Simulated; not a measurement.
# NiF2N2, r2SCAN +U: a self-consistent calculation at fixed positions

Program: an electronic-structure code (development build), plane waves with its own PAW datasets. The cell is a known structure type with other elements put in, then strained and with its atoms displaced. It was generated, and needn't be a real material.

## Input

Lengths are in Å, energies in eV and positions fractional. Keys for the starting density, mixing and convergence are left out.

```yaml
crystal:
  lattice:
    - [0.00155, 2.938325, -0.00182]
    - [2.937525, 0.00155, 0.000112]
    - [1.469347, 1.473044, -5.026318]
  atoms:
    - { symbol: Ni, position: [0.009601, 0.976638, 0.006413] }
    - { symbol: F, position: [0.275131, 0.336824, 0.303588] }
    - { symbol: F, position: [0.670315, 0.67577, 0.693877] }
    - { symbol: "N", position: [0.130736, 0.160178, 0.71043] }
    - { symbol: "N", position: [0.894597, 0.879222, 0.307837] }
kpoints:
  mp_grid: { grid: [6, 6, 4], shift: [0.5, 0.5, 0.0] }
magnetization:
  spin_polarized: true
scf:
  occupations: { method: cold, width: 0.0297 }
hamiltonian:
  pseudopotentials: { kind: paw }
  xc: r2scan
  hubbard:
    projectors: all-electron-ortho-atomic
    sites: [{ species: Ni, l: d, u_eff: 2.4 }]
basis:
  ecutwfc: 500
```

## Result

- Free energy: -8217.4227 eV per cell, -1643.4845 eV per atom (its zero depends on the PAW datasets)
- Energy extrapolated to zero smearing: -8217.4227 eV per cell
- Valence electrons: 42
- k-points at the start of the run: 72
- Spin: collinear
- Total spin moment of the cell: about 2.4 μB

Electrons near each atom are the smooth valence density's integral over a sphere (radii in Å: Ni 1.38, F 0.96, N 1.02). The spheres may overlap, only waves up to 11 Å⁻¹ are summed, and the values aren't ionic charges. The spin moments are the program's own, from other spheres that don't overlap.

| Atom | Electrons | Spin moment, μB |
|---|---|---|
| Ni 1 | 19.77 | -0.14 |
| F 2 | 6.64 | 0.25 |
| F 3 | 6.62 | 0.28 |
| N 4 | 4.92 | 0.57 |
| N 5 | 4.88 | 0.70 |

Eigenvalues of the Hubbard occupation matrices (spin up; spin down):

- Ni 1 3d: 0.68 0.73 0.79 0.99 1.00; 0.73 0.83 0.83 0.98 0.99

Long-wave Fourier components of the smooth valence density, as its integral over the cell times exp(-iG·r), in electrons:

| h k l | d, Å | Re | Im |
|---|---|---|---|
| 0 0 1 | 5.026 | 9.13 | -0.49 |
| 1 0 1 | 2.821 | 7.69 | -3.07 |
| 0 1 0 | 2.820 | 11.8 | 1.61 |
| 0 1 1 | 2.820 | 9.51 | 0.98 |
| 1 0 0 | 2.819 | 14.2 | -1.70 |
| 0 0 2 | 2.513 | 0.44 | -0.62 |
| 1 0 2 | 2.210 | 14.1 | 0.62 |
| 0 1 -1 | 2.209 | 15.5 | 1.94 |
| 0 1 2 | 2.209 | 15.1 | 1.52 |
| 1 0 -1 | 2.208 | 16.0 | 1.26 |
| 1 1 1 | 2.079 | 22.5 | 0.50 |
| 1 -1 0 | 2.076 | 22.7 | -0.32 |
| 1 1 2 | 1.921 | 8.68 | 0.62 |
| 1 1 0 | 1.920 | 4.86 | 0.30 |

This state isn't known to be the ground state.
